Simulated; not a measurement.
# Pt4Cd4Sr4, r2SCAN: a self-consistent calculation at fixed positions

Program: an electronic-structure code (development build), plane waves with its own PAW datasets. The cell is strained, with displaced atoms. It was generated, and needn't be a real material.

## Input

Lengths are in Å, energies in eV and positions fractional. Keys for the starting density, mixing and convergence are left out.

```yaml
crystal:
  lattice:
    - [7.338027, -0.109166, 0.013744]
    - [-0.064527, 4.407284, 0.082959]
    - [0.015674, 0.160054, 8.320394]
  atoms:
    - { symbol: Pt, position: [0.287305, 0.260068, 0.378894] }
    - { symbol: Pt, position: [0.205553, 0.749746, 0.884497] }
    - { symbol: Pt, position: [0.78412, 0.232211, 0.125514] }
    - { symbol: Pt, position: [0.744166, 0.748045, 0.614267] }
    - { symbol: Cd, position: [0.158354, 0.275168, 0.060493] }
    - { symbol: Cd, position: [0.355684, 0.789304, 0.561283] }
    - { symbol: Cd, position: [0.628305, 0.255256, 0.444665] }
    - { symbol: Cd, position: [0.865422, 0.754121, 0.956095] }
    - { symbol: Sr, position: [0.010781, 0.24146, 0.690898] }
    - { symbol: Sr, position: [0.479966, 0.749825, 0.171203] }
    - { symbol: Sr, position: [0.550301, 0.241852, 0.829172] }
    - { symbol: Sr, position: [0.965006, 0.719174, 0.325793] }
kpoints:
  mp_grid: { grid: [3, 4, 2], shift: [0.5, 0.0, 0.5] }
magnetization:
  spin_polarized: false
scf:
  occupations: { method: fermi_dirac, width: 0.0259 }
  lower_state_search: "off"
hamiltonian:
  pseudopotentials: { kind: paw }
  xc: r2scan
basis:
  ecutwfc: 500
```

## Result

- Free energy: -97447.8605 eV per cell, -8120.6550 eV per atom (its zero depends on the PAW datasets)
- Energy extrapolated to zero smearing: -97447.8548 eV per cell
- Valence electrons: 192
- k-points at the start of the run: 12
- Spin: not polarised

Electrons near each atom are the smooth valence density's integral over a sphere (radii in Å: Pt 1.40, Cd 1.40, Sr 1.40). The spheres may overlap, only waves up to 11 Å⁻¹ are summed, and the values aren't ionic charges.

| Atom | Electrons |
|---|---|
| Pt 1 | 17.12 |
| Pt 2 | 17.15 |
| Pt 3 | 17.13 |
| Pt 4 | 17.10 |
| Cd 5 | 18.98 |
| Cd 6 | 18.89 |
| Cd 7 | 18.98 |
| Cd 8 | 19.03 |
| Sr 9 | 8.14 |
| Sr 10 | 8.13 |
| Sr 11 | 8.10 |
| Sr 12 | 8.14 |

Long-wave Fourier components of the smooth valence density, as its integral over the cell times exp(-iG·r), in electrons:

| h k l | d, Å | Re | Im |
|---|---|---|---|
| 0 0 1 | 8.316 | 1.17 | -2.14 |
| 1 0 0 | 7.336 | 2.05 | 0.65 |
| 1 0 1 | 5.514 | 36.5 | 1.84 |
| 1 0 -1 | 5.489 | 37.3 | -4.35 |
| 0 1 0 | 4.403 | 1.21 | -0.26 |
| 0 0 2 | 4.158 | 37.7 | -2.67 |
| 0 1 1 | 3.954 | -38.6 | 4.69 |
| 0 1 -1 | 3.832 | 33.0 | -2.56 |
| 1 -1 0 | 3.826 | -2.58 | -5.43 |
| 1 1 0 | 3.727 | -4.54 | 7.20 |
| 2 0 0 | 3.668 | -38.4 | 3.91 |
| 1 0 2 | 3.624 | 15.1 | -2.60 |
| 1 0 -2 | 3.610 | -17.8 | 0.34 |
| 1 -1 -1 | 3.517 | 3.05 | 9.75 |

This state isn't known to be the ground state.
